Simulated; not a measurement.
# Pr2P2O8, r2SCAN: a self-consistent calculation at fixed positions

Program: an electronic-structure code (development build), plane waves with its own PAW datasets. The cell is a known structure type with other elements put in, at an estimated volume. It was generated, and needn't be a real material.

## Input

Lengths are in Å, energies in eV and positions fractional. Keys for the starting density, mixing and convergence are left out.

```yaml
crystal:
  lattice:
    - [-3.53830965, 3.53830965, 3.09600167]
    - [3.53830965, -3.53830965, 3.09600167]
    - [3.53830965, 3.53830965, -3.09600167]
  atoms:
    - { symbol: Pr, position: [0.875, 0.125, 0.75] }
    - { symbol: Pr, position: [0.125, 0.875, 0.25] }
    - { symbol: P, position: [0.625, 0.375, 0.25] }
    - { symbol: P, position: [0.375, 0.625, 0.75] }
    - { symbol: O, position: [0.2922, 0.2165, 0.0757] }
    - { symbol: O, position: [0.2165, 0.6408, 0.9243] }
    - { symbol: O, position: [0.6408, 0.2165, 0.4243] }
    - { symbol: O, position: [0.2165, 0.2922, 0.5757] }
    - { symbol: O, position: [0.7078, 0.7835, 0.9243] }
    - { symbol: O, position: [0.7835, 0.7078, 0.4243] }
    - { symbol: O, position: [0.3592, 0.7835, 0.5757] }
    - { symbol: O, position: [0.7835, 0.3592, 0.0757] }
kpoints:
  mp_grid: { grid: [4, 4, 4], shift: [0.5, 0.5, 0.5] }
magnetization:
  spin_polarized: false
scf:
  occupations: { method: fermi_dirac }
  lower_state_search: standard
hamiltonian:
  pseudopotentials: { kind: paw }
  xc: r2scan
basis:
  ecutwfc: 500
```

## Result

- Free energy: -19978.7719 eV per cell, -1664.8977 eV per atom (its zero depends on the PAW datasets)
- Energy extrapolated to zero smearing: -19978.4190 eV per cell
- Valence electrons: 84
- k-points at the start of the run: 32 (the crystal's symmetry wasn't imposed)
- Spin: not polarised

Electrons near each atom are the smooth valence density's integral over a sphere (radii in Å: Pr 1.40, P 1.39, O 0.95). The spheres may overlap, only waves up to 11 Å⁻¹ are summed, and the values aren't ionic charges.

| Atom | Electrons |
|---|---|
| Pr 1 | 10.42 |
| Pr 2 | 10.42 |
| P 3 | 9.01 |
| P 4 | 9.01 |
| O 5 | 5.91 |
| O 6 | 5.91 |
| O 7 | 5.91 |
| O 8 | 5.91 |
| O 9 | 5.91 |
| O 10 | 5.91 |
| O 11 | 5.91 |
| O 12 | 5.91 |

Long-wave Fourier components of the smooth valence density, as its integral over the cell times exp(-iG·r), in electrons:

| h k l | d, Å | Re | Im |
|---|---|---|---|
| 0 1 0 | 4.660 | 2.99 | 0.00 |
| 0 1 -1 | 4.660 | -2.99 | 0.00 |
| 1 0 0 | 4.660 | 3.00 | 0.00 |
| 1 0 -1 | 4.660 | 2.99 | 0.00 |
| 1 -1 1 | 3.538 | -26.0 | 0.00 |
| 1 -1 -1 | 3.538 | 26.0 | 0.00 |
| 0 1 1 | 2.818 | -4.38 | 0.00 |
| 0 1 -2 | 2.818 | 4.38 | 0.00 |
| 1 0 1 | 2.818 | 4.38 | 0.00 |
| 1 0 -2 | 2.818 | 4.37 | 0.00 |
| 1 -2 0 | 2.818 | 4.37 | 0.00 |
| 1 -2 1 | 2.818 | 4.38 | 0.00 |
| 2 -1 0 | 2.818 | 4.38 | 0.00 |
| 2 -1 -1 | 2.818 | -4.38 | 0.00 |

This state isn't known to be the ground state.
